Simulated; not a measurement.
# ReNiC6Sr2, r2SCANh: a self-consistent calculation at fixed positions

Program: an electronic-structure code (development build), plane waves with its own PAW datasets. The cell is a known structure type with other elements put in, at an estimated volume. It was generated, and needn't be a real material.

## Input

Lengths are in Å, energies in eV and positions fractional. Keys for the starting density, mixing and convergence are left out.

```yaml
crystal:
  lattice:
    - [0.0, 5.451901, 0.0]
    - [5.451901, 0.0, 0.0]
    - [2.725951, 2.725951, -3.89234]
  atoms:
    - { symbol: Re, position: [0.5, 0.5, 0.0] }
    - { symbol: Ni, position: [0.0, 0.0, 0.0] }
    - { symbol: C, position: [0.2277, 0.2861, 0.0] }
    - { symbol: C, position: [0.2861, 0.7723, 0.0] }
    - { symbol: C, position: [0.7723, 0.7139, 0.0] }
    - { symbol: C, position: [0.7139, 0.2277, 0.0] }
    - { symbol: C, position: [0.2571, 0.2571, 0.4858] }
    - { symbol: C, position: [0.7429, 0.7429, 0.5142] }
    - { symbol: Sr, position: [0.75, 0.25, 0.5] }
    - { symbol: Sr, position: [0.25, 0.75, 0.5] }
kpoints:
  mp_grid: { grid: [2, 2, 3], shift: [0, 0, 0] }
magnetization:
  spin_polarized: false
scf:
  occupations: { method: cold, width: 0.1583 }
hamiltonian:
  pseudopotentials: { kind: paw }
  xc: r2scanh
basis:
  ecutwfc: 500
```

## Result

The hybrid ran on the mesh above. Its free energy and density were then corrected to a 4×4×5 mesh, by adding the change that an r2SCAN run showed between the two meshes.

- Free energy: -25326.8108 eV per cell, -2532.6811 eV per atom (its zero depends on the PAW datasets)
- Valence electrons: 77
- k-points at the start of the run: 8
- Spin: not polarised

Electrons near each atom are the smooth valence density's integral over a sphere (radii in Å: Re 1.40, Ni 1.38, C 1.06, Sr 1.40). The spheres may overlap, only waves up to 11 Å⁻¹ are summed, and the values aren't ionic charges.

| Atom | Electrons |
|---|---|
| Re 1 | 15.50 |
| Ni 2 | 18.68 |
| C 3 | 3.79 |
| C 4 | 3.78 |
| C 5 | 3.79 |
| C 6 | 3.78 |
| C 7 | 3.76 |
| C 8 | 3.76 |
| Sr 9 | 8.27 |
| Sr 10 | 8.27 |

Long-wave Fourier components of the smooth valence density, as its integral over the cell times exp(-iG·r), in electrons:

| h k l | d, Å | Re | Im |
|---|---|---|---|
| 0 1 0 | 4.466 | 3.64 | 0.00 |
| 1 0 0 | 4.466 | 3.63 | 0.00 |
| 1 0 1 | 4.466 | 3.63 | 0.00 |
| 0 1 1 | 4.466 | 3.64 | 0.00 |
| 0 0 1 | 3.892 | 18.9 | 0.00 |
| 1 1 1 | 3.855 | 18.4 | 0.00 |
| 1 -1 0 | 3.855 | 18.5 | 0.00 |
| 1 1 0 | 2.739 | 24.1 | 0.00 |
| 1 -1 1 | 2.739 | 24.2 | 0.00 |
| 1 1 2 | 2.739 | 24.2 | 0.00 |
| 1 -1 -1 | 2.739 | 24.1 | 0.00 |
| 0 2 1 | 2.726 | 24.8 | 0.00 |
| 2 0 1 | 2.726 | 24.9 | 0.00 |
| 0 1 2 | 2.343 | 6.02 | 0.00 |

This state isn't known to be the ground state.
